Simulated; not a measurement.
# Si4Co4La2, a composed functional: a self-consistent calculation at fixed positions

Program: an electronic-structure code (development build), plane waves with its own PAW datasets. The cell is a known structure type with other elements put in, then strained and with its atoms displaced. It was generated, and needn't be a real material.

## Input

Lengths are in Å, energies in eV and positions fractional. Keys for the starting density, mixing and convergence are left out.

```yaml
crystal:
  lattice:
    - [0.010208, 3.9965, -0.004039]
    - [4.120813, 0.010431, 0.049632]
    - [1.942256, 2.013715, -10.223444]
  atoms:
    - { symbol: Si, position: [0.606811, 0.382505, 0.263978] }
    - { symbol: Si, position: [0.316833, 0.601956, 0.710185] }
    - { symbol: Co, position: [0.96559, 0.736583, 0.59789] }
    - { symbol: Co, position: [0.021335, 0.300948, 0.429537] }
    - { symbol: Co, position: [0.448885, 0.229309, 0.564465] }
    - { symbol: Co, position: [0.587666, 0.777876, 0.421056] }
    - { symbol: La, position: [0.163324, 0.886647, 0.187708] }
    - { symbol: La, position: [0.803668, 0.106113, 0.841057] }
    - { symbol: Si, position: [0.728947, 0.437942, 0.057094] }
    - { symbol: Si, position: [0.297422, 0.588483, 0.931178] }
kpoints:
  mp_grid: { grid: [5, 5, 2], shift: [0.0, 0.5, 0.5] }
magnetization:
  spin_polarized: false
scf:
  occupations: { method: fermi_dirac, width: 0.105 }
  lower_state_search: "off"
hamiltonian:
  pseudopotentials: { kind: paw }
  xc: { exchange: { slater: 0.74, b88: 0.26 }, correlation: pbe }
basis:
  ecutwfc: 420
```

## Result

- Free energy: -34824.2997 eV per cell, -3482.4300 eV per atom (its zero depends on the PAW datasets)
- Energy extrapolated to zero smearing: -34824.0310 eV per cell
- Valence electrons: 106
- k-points at the start of the run: 25
- Spin: not polarised

Electrons near each atom are the smooth valence density's integral over a sphere (radii in Å: Si 1.40, Co 1.39, La 1.40). The spheres may overlap, only waves up to 11 Å⁻¹ are summed, and the values aren't ionic charges.

| Atom | Electrons |
|---|---|
| Si 1 | 3.66 |
| Si 2 | 3.88 |
| Co 3 | 16.73 |
| Co 4 | 16.52 |
| Co 5 | 16.60 |
| Co 6 | 16.52 |
| La 7 | 8.36 |
| La 8 | 8.39 |
| Si 9 | 3.77 |
| Si 10 | 3.62 |

Long-wave Fourier components of the smooth valence density, as its integral over the cell times exp(-iG·r), in electrons:

| h k l | d, Å | Re | Im |
|---|---|---|---|
| 0 0 1 | 10.244 | -43.5 | 0.42 |
| 0 0 2 | 5.122 | 23.7 | 0.14 |
| 0 1 0 | 4.058 | 1.44 | 0.96 |
| 0 1 1 | 4.020 | 4.72 | 1.18 |
| 1 0 1 | 3.924 | -1.60 | 0.25 |
| 1 0 0 | 3.921 | 4.37 | 4.11 |
| 0 1 -1 | 3.566 | 1.02 | 0.36 |
| 0 1 2 | 3.491 | 1.94 | -6.57 |
| 1 0 2 | 3.452 | -14.4 | -0.59 |
| 1 0 -1 | 3.446 | 2.36 | -3.52 |
| 0 0 3 | 3.415 | -12.1 | 2.24 |
| 0 1 -2 | 2.941 | -8.86 | -5.34 |
| 1 1 1 | 2.876 | -0.16 | -0.08 |
| 0 1 3 | 2.871 | -6.70 | 13.1 |

This state isn't known to be the ground state.
